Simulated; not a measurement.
# LuPb2, PBE: a self-consistent calculation at fixed positions

Program: an electronic-structure code (development build), plane waves with its own PAW datasets. The cell matches entry 1522501 of the Crystallography Open Database, at 1.041 times its volume per atom.

## Input

Lengths are in Å, energies in eV and positions fractional. Keys for the starting density, mixing and convergence are left out.

```yaml
crystal:
  lattice:
    - [0.0, 3.755807, 0.0]
    - [3.755807, 0.0, 0.0]
    - [1.877904, 1.877904, -6.647985]
  atoms:
    - { symbol: Lu, position: [0.0, 0.0, 0.0] }
    - { symbol: Pb, position: [0.333, 0.333, 0.334] }
    - { symbol: Pb, position: [0.667, 0.667, 0.666] }
kpoints:
  mp_grid: { grid: [5, 5, 3], shift: [0.0, 0.0, 0.0] }
magnetization:
  spin_polarized: false
scf:
  occupations: { method: fermi_dirac }
  lower_state_search: "off"
hamiltonian:
  pseudopotentials: { kind: paw }
  xc: pbe
basis:
  ecutwfc: 420
```

## Result

- Free energy: -38545.5139 eV per cell, -12848.5046 eV per atom (its zero depends on the PAW datasets)
- Energy extrapolated to zero smearing: -38545.4745 eV per cell
- Valence electrons: 53
- k-points at the start of the run: 24
- Spin: not polarised

Electrons near each atom are the smooth valence density's integral over a sphere (radii in Å: Lu 1.40, Pb 1.40). The spheres may overlap, only waves up to 11 Å⁻¹ are summed, and the values aren't ionic charges.

| Atom | Electrons |
|---|---|
| Lu 1 | 22.71 |
| Pb 2 | 11.99 |
| Pb 3 | 11.99 |

Long-wave Fourier components of the smooth valence density, as its integral over the cell times exp(-iG·r), in electrons:

| h k l | d, Å | Re | Im |
|---|---|---|---|
| 0 0 1 | 6.648 | 10.5 | 0.00 |
| 0 1 1 | 3.614 | 9.93 | 0.00 |
| 1 0 1 | 3.614 | 9.93 | 0.00 |
| 0 1 0 | 3.614 | 9.93 | 0.00 |
| 1 0 0 | 3.614 | 9.93 | 0.00 |
| 0 0 2 | 3.324 | 9.99 | 0.00 |
| 0 1 2 | 2.865 | 30.8 | 0.00 |
| 0 1 -1 | 2.865 | 30.8 | 0.00 |
| 1 0 2 | 2.865 | 30.8 | 0.00 |
| 1 0 -1 | 2.865 | 30.8 | 0.00 |
| 1 1 1 | 2.656 | 28.8 | 0.00 |
| 1 -1 0 | 2.656 | 28.8 | 0.00 |
| 1 1 0 | 2.466 | 9.10 | 0.00 |
| 1 1 2 | 2.466 | 9.10 | 0.00 |

This state isn't known to be the ground state.
